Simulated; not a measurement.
# Co2C2Cl6, r2SCAN +U: a self-consistent calculation at fixed positions

Program: an electronic-structure code (development build), plane waves with its own PAW datasets. The cell is a known structure type with other elements put in, at an estimated volume. It was generated, and needn't be a real material.

## Input

Lengths are in Å, energies in eV and positions fractional. Keys for the starting density, mixing and convergence are left out.

```yaml
crystal:
  lattice:
    - [6.05233242, 0.0, 0.0]
    - [-3.02616621, 5.24147508, 0.0]
    - [-3.02616621, 1.74715397, 6.0134931]
  atoms:
    - { symbol: Co, position: [0.0, 0.0, 0.0] }
    - { symbol: Co, position: [0.5, 0.5, 0.5] }
    - { symbol: C, position: [0.25, 0.75, 0.75] }
    - { symbol: C, position: [0.75, 0.25, 0.25] }
    - { symbol: Cl, position: [0.5279, 0.75, 0.75] }
    - { symbol: Cl, position: [0.25, 0.0279, 0.75] }
    - { symbol: Cl, position: [0.9721, 0.4721, 0.75] }
    - { symbol: Cl, position: [0.4721, 0.25, 0.25] }
    - { symbol: Cl, position: [0.75, 0.9721, 0.25] }
    - { symbol: Cl, position: [0.0279, 0.5279, 0.25] }
kpoints:
  mp_grid: { grid: [4, 4, 3], shift: [0.0, 0.0, 0.0] }
magnetization:
  spin_polarized: false
scf:
  occupations: { method: gaussian, width: 0.2649 }
  lower_state_search: "off"
hamiltonian:
  pseudopotentials: { kind: paw }
  xc: r2scan
  hubbard:
    projectors: all-electron-ortho-atomic
    sites: [{ species: Co, l: d, u_eff: 1.94 }]
basis:
  ecutwfc: 500
```

## Result

- Free energy: -17255.0898 eV per cell, -1725.5090 eV per atom (its zero depends on the PAW datasets)
- Energy extrapolated to zero smearing: -17254.8968 eV per cell
- Valence electrons: 84
- k-points at the start of the run: 17
- Spin: not polarised

Electrons near each atom are the smooth valence density's integral over a sphere (radii in Å: Co 1.39, C 1.06, Cl 1.28). The spheres may overlap, only waves up to 11 Å⁻¹ are summed, and the values aren't ionic charges.

| Atom | Electrons |
|---|---|
| Co 1 | 16.04 |
| Co 2 | 16.04 |
| C 3 | 4.42 |
| C 4 | 4.42 |
| Cl 5 | 6.48 |
| Cl 6 | 6.48 |
| Cl 7 | 6.48 |
| Cl 8 | 6.48 |
| Cl 9 | 6.48 |
| Cl 10 | 6.48 |

Eigenvalues of the Hubbard occupation matrices (for one spin):

- Co 1 3d: 0.58 0.58 0.96 0.96 0.98
- Co 2 3d: 0.58 0.58 0.96 0.96 0.98

Long-wave Fourier components of the smooth valence density, as its integral over the cell times exp(-iG·r), in electrons:

| h k l | d, Å | Re | Im |
|---|---|---|---|
| 0 1 1 | 4.532 | 16.6 | 0.00 |
| 1 0 -1 | 4.532 | 16.6 | 0.00 |
| 1 -1 0 | 4.532 | 16.6 | 0.00 |
| 0 1 -1 | 3.419 | 37.0 | 0.00 |
| 1 0 1 | 3.419 | 37.0 | 0.00 |
| 1 -1 -2 | 3.419 | 37.0 | 0.00 |
| 1 -2 -1 | 3.026 | 21.1 | 0.00 |
| 1 1 0 | 3.026 | 21.1 | 0.00 |
| 2 -1 -1 | 3.026 | 21.1 | 0.00 |
| 0 0 2 | 3.007 | 0.95 | 0.00 |
| 1 -2 -2 | 2.703 | -13.5 | 0.00 |
| 1 1 1 | 2.703 | 13.5 | 0.00 |
| 1 1 -1 | 2.703 | -13.5 | 0.00 |
| 1 -2 0 | 2.703 | 13.5 | 0.00 |

This state isn't known to be the ground state.
